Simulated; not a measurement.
# Rb2Cl6Zn, a composed functional: a self-consistent calculation at fixed positions

Program: an electronic-structure code (development build), plane waves with its own PAW datasets. The cell is a known structure type with other elements put in, then strained and with its atoms displaced. It was generated, and needn't be a real material.

## Input

Lengths are in Å, energies in eV and positions fractional. Keys for the starting density, mixing and convergence are left out.

```yaml
crystal:
  lattice:
    - [0.057967, 4.86051, 4.888868]
    - [4.928372, 0.030392, 4.916443]
    - [4.973425, 4.933139, -0.014661]
  atoms:
    - { symbol: Rb, position: [0.247866, 0.269703, 0.253985] }
    - { symbol: Rb, position: [0.764077, 0.755898, 0.739899] }
    - { symbol: Cl, position: [0.737923, 0.221438, 0.25217] }
    - { symbol: Cl, position: [0.241622, 0.745379, 0.252793] }
    - { symbol: Cl, position: [0.243778, 0.750474, 0.756257] }
    - { symbol: Cl, position: [0.751367, 0.261014, 0.767977] }
    - { symbol: Cl, position: [0.208558, 0.259179, 0.766124] }
    - { symbol: Cl, position: [0.763118, 0.763514, 0.221118] }
    - { symbol: Zn, position: [0.974671, 0.015148, 0.019713] }
kpoints:
  mp_grid: { grid: [3, 3, 3], shift: [0.5, 0.5, 0.0] }
magnetization:
  spin_polarized: false
scf:
  occupations: { method: fermi_dirac }
  lower_state_search: "off"
hamiltonian:
  pseudopotentials: { kind: paw }
  xc:
    exchange: { pbe: { weight: 1.0, kappa: 1.298, mu: 0.1558 } }
    correlation: pbesol
basis:
  ecutwfc: 420
```

## Result

- Free energy: -16206.7677 eV per cell, -1800.7520 eV per atom (its zero depends on the PAW datasets)
- Energy extrapolated to zero smearing: -16206.5869 eV per cell
- Valence electrons: 72
- k-points at the start of the run: 14
- Spin: not polarised

Electrons near each atom are the smooth valence density's integral over a sphere (radii in Å: Rb 1.40, Cl 1.28, Zn 1.40). The spheres may overlap, only waves up to 11 Å⁻¹ are summed, and the values aren't ionic charges.

| Atom | Electrons |
|---|---|
| Rb 1 | 7.46 |
| Rb 2 | 7.47 |
| Cl 3 | 6.23 |
| Cl 4 | 6.12 |
| Cl 5 | 6.08 |
| Cl 6 | 6.14 |
| Cl 7 | 6.14 |
| Cl 8 | 6.16 |
| Zn 9 | 11.59 |

Long-wave Fourier components of the smooth valence density, as its integral over the cell times exp(-iG·r), in electrons:

| h k l | d, Å | Re | Im |
|---|---|---|---|
| 0 0 1 | 5.714 | 12.2 | -1.30 |
| 1 1 1 | 5.691 | 14.4 | -0.58 |
| 0 1 0 | 5.644 | 10.5 | -0.85 |
| 1 0 0 | 5.602 | 13.2 | 1.81 |
| 0 1 1 | 4.921 | 7.87 | -3.36 |
| 1 1 0 | 4.910 | 8.20 | 3.58 |
| 1 0 1 | 4.881 | 8.09 | 2.80 |
| 1 1 2 | 3.502 | 10.4 | -1.34 |
| 1 2 1 | 3.481 | 10.3 | -5.43 |
| 0 1 -1 | 3.477 | 10.4 | 0.78 |
| 1 0 -1 | 3.471 | 10.3 | 1.59 |
| 2 1 1 | 3.446 | 10.4 | 0.14 |
| 1 -1 0 | 3.429 | 9.75 | 3.88 |
| 0 1 2 | 2.982 | 10.9 | -3.02 |

This state isn't known to be the ground state.
